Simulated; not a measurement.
# Rh2La2Sn4, LDA with spin-orbit coupling: a self-consistent calculation at fixed positions

Program: an electronic-structure code (development build), plane waves with its own PAW datasets. The cell is a known structure type with other elements put in, at an estimated volume. It was generated, and needn't be a real material.

## Input

Lengths are in Å, energies in eV and positions fractional. Keys for the starting density, mixing and convergence are left out.

```yaml
crystal:
  lattice:
    - [4.479907, 0.0, 0.0]
    - [2.239953, -5.126105, 0.0]
    - [0.0, 0.0, -7.947286]
  atoms:
    - { symbol: Rh, position: [0.78927, 0.42146, 0.75] }
    - { symbol: Rh, position: [0.21073, 0.57854, 0.25] }
    - { symbol: La, position: [0.06437, 0.87126, 0.75] }
    - { symbol: La, position: [0.93563, 0.12874, 0.25] }
    - { symbol: Sn, position: [0.35174, 0.29652, 0.94903] }
    - { symbol: Sn, position: [0.64826, 0.70348, 0.44903] }
    - { symbol: Sn, position: [0.64826, 0.70348, 0.05097] }
    - { symbol: Sn, position: [0.35174, 0.29652, 0.55097] }
kpoints:
  mp_grid: { grid: [5, 4, 3], shift: [0.0, 0.5, 0.5] }
magnetization:
  noncollinear: true
  spin_orbit: true
scf:
  occupations: { method: fermi_dirac }
hamiltonian:
  pseudopotentials: { kind: paw_fr }
  xc: lda
basis:
  ecutwfc: 420
```

## Result

- Free energy: -48255.5777 eV per cell, -6031.9472 eV per atom (its zero depends on the PAW datasets)
- Energy extrapolated to zero smearing: -48255.5095 eV per cell
- Valence electrons: 112
- k-points at the start of the run: 20
- Spin: spinor wavefunctions, with every site's spin moment under 0.01 μB

Electrons near each atom are the smooth valence density's integral over a sphere (radii in Å: Rh 1.40, La 1.40, Sn 1.40). The spheres may overlap, only waves up to 11 Å⁻¹ are summed, and the values aren't ionic charges.

| Atom | Electrons |
|---|---|
| Rh 1 | 16.35 |
| Rh 2 | 16.35 |
| La 3 | 8.28 |
| La 4 | 8.28 |
| Sn 5 | 12.39 |
| Sn 6 | 12.39 |
| Sn 7 | 12.39 |
| Sn 8 | 12.39 |

Long-wave Fourier components of the smooth valence density, as its integral over the cell times exp(-iG·r), in electrons:

| h k l | d, Å | Re | Im |
|---|---|---|---|
| 0 1 0 | 5.126 | -28.2 | 0.00 |
| 0 1 1 | 4.308 | 16.1 | 0.00 |
| 0 1 -1 | 4.308 | -16.1 | 0.00 |
| 1 0 0 | 4.105 | -6.63 | 0.00 |
| 1 1 0 | 4.105 | -6.64 | 0.00 |
| 0 0 2 | 3.974 | -5.79 | 0.00 |
| 1 0 1 | 3.647 | -10.3 | 0.00 |
| 1 0 -1 | 3.647 | 10.3 | 0.00 |
| 1 1 1 | 3.647 | 10.3 | 0.00 |
| 1 1 -1 | 3.647 | -10.3 | 0.00 |
| 0 1 2 | 3.141 | 5.95 | 0.00 |
| 0 1 -2 | 3.141 | 5.95 | 0.00 |
| 1 0 2 | 2.855 | -26.8 | 0.00 |
| 1 0 -2 | 2.855 | -26.8 | 0.00 |

This state isn't known to be the ground state.
